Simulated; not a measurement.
# MoZnSr2F6, r2SCAN: a self-consistent calculation at fixed positions

Program: an electronic-structure code (development build), plane waves with its own PAW datasets. The cell is a known structure type with other elements put in, at an estimated volume. It was generated, and needn't be a real material.

## Input

Lengths are in Å, energies in eV and positions fractional. Keys for the starting density, mixing and convergence are left out.

```yaml
crystal:
  lattice:
    - [0.0, 4.16656881, 4.16656881]
    - [4.16656881, 0.0, 4.16656881]
    - [4.16656881, 4.16656881, 0.0]
  atoms:
    - { symbol: Mo, position: [0.0, 0.0, 0.0] }
    - { symbol: Zn, position: [0.5, 0.5, 0.5] }
    - { symbol: Sr, position: [0.25, 0.25, 0.25] }
    - { symbol: Sr, position: [0.75, 0.75, 0.75] }
    - { symbol: F, position: [0.75, 0.25, 0.25] }
    - { symbol: F, position: [0.25, 0.75, 0.25] }
    - { symbol: F, position: [0.25, 0.75, 0.75] }
    - { symbol: F, position: [0.75, 0.25, 0.75] }
    - { symbol: F, position: [0.25, 0.25, 0.75] }
    - { symbol: F, position: [0.75, 0.75, 0.25] }
kpoints:
  mp_grid: { grid: [4, 4, 4], shift: [0.0, 0.0, 0.0] }
magnetization:
  spin_polarized: false
scf:
  occupations: { method: fermi_dirac }
  lower_state_search: "off"
hamiltonian:
  pseudopotentials: { kind: paw }
  xc: r2scan
basis:
  ecutwfc: 500
```

## Result

- Free energy: -20266.4967 eV per cell, -2026.6497 eV per atom (its zero depends on the PAW datasets)
- Energy extrapolated to zero smearing: -20266.3098 eV per cell
- Valence electrons: 88
- k-points at the start of the run: 8
- Spin: not polarised

Electrons near each atom are the smooth valence density's integral over a sphere (radii in Å: Mo 1.40, Zn 1.40, Sr 1.40, F 0.96). The spheres may overlap, only waves up to 11 Å⁻¹ are summed, and the values aren't ionic charges.

| Atom | Electrons |
|---|---|
| Mo 1 | 13.11 |
| Zn 2 | 11.52 |
| Sr 3 | 7.91 |
| Sr 4 | 7.91 |
| F 5 | 6.77 |
| F 6 | 6.77 |
| F 7 | 6.77 |
| F 8 | 6.77 |
| F 9 | 6.77 |
| F 10 | 6.77 |

Long-wave Fourier components of the smooth valence density, as its integral over the cell times exp(-iG·r), in electrons:

| h k l | d, Å | Re | Im |
|---|---|---|---|
| 0 0 1 | 4.811 | 0.77 | 0.00 |
| 0 1 0 | 4.811 | 0.77 | 0.00 |
| 1 0 0 | 4.811 | 0.77 | 0.00 |
| 1 1 1 | 4.811 | 0.77 | 0.00 |
| 0 1 1 | 4.167 | 19.8 | 0.00 |
| 1 0 1 | 4.167 | 19.8 | 0.00 |
| 1 1 0 | 4.167 | 19.8 | 0.00 |
| 0 1 -1 | 2.946 | 14.2 | 0.00 |
| 1 0 -1 | 2.946 | 14.2 | 0.00 |
| 1 1 2 | 2.946 | 14.2 | 0.00 |
| 1 2 1 | 2.946 | 14.2 | 0.00 |
| 1 -1 0 | 2.946 | 14.2 | 0.00 |
| 2 1 1 | 2.946 | 14.2 | 0.00 |
| 0 1 2 | 2.513 | -1.23 | 0.00 |

This state isn't known to be the ground state.
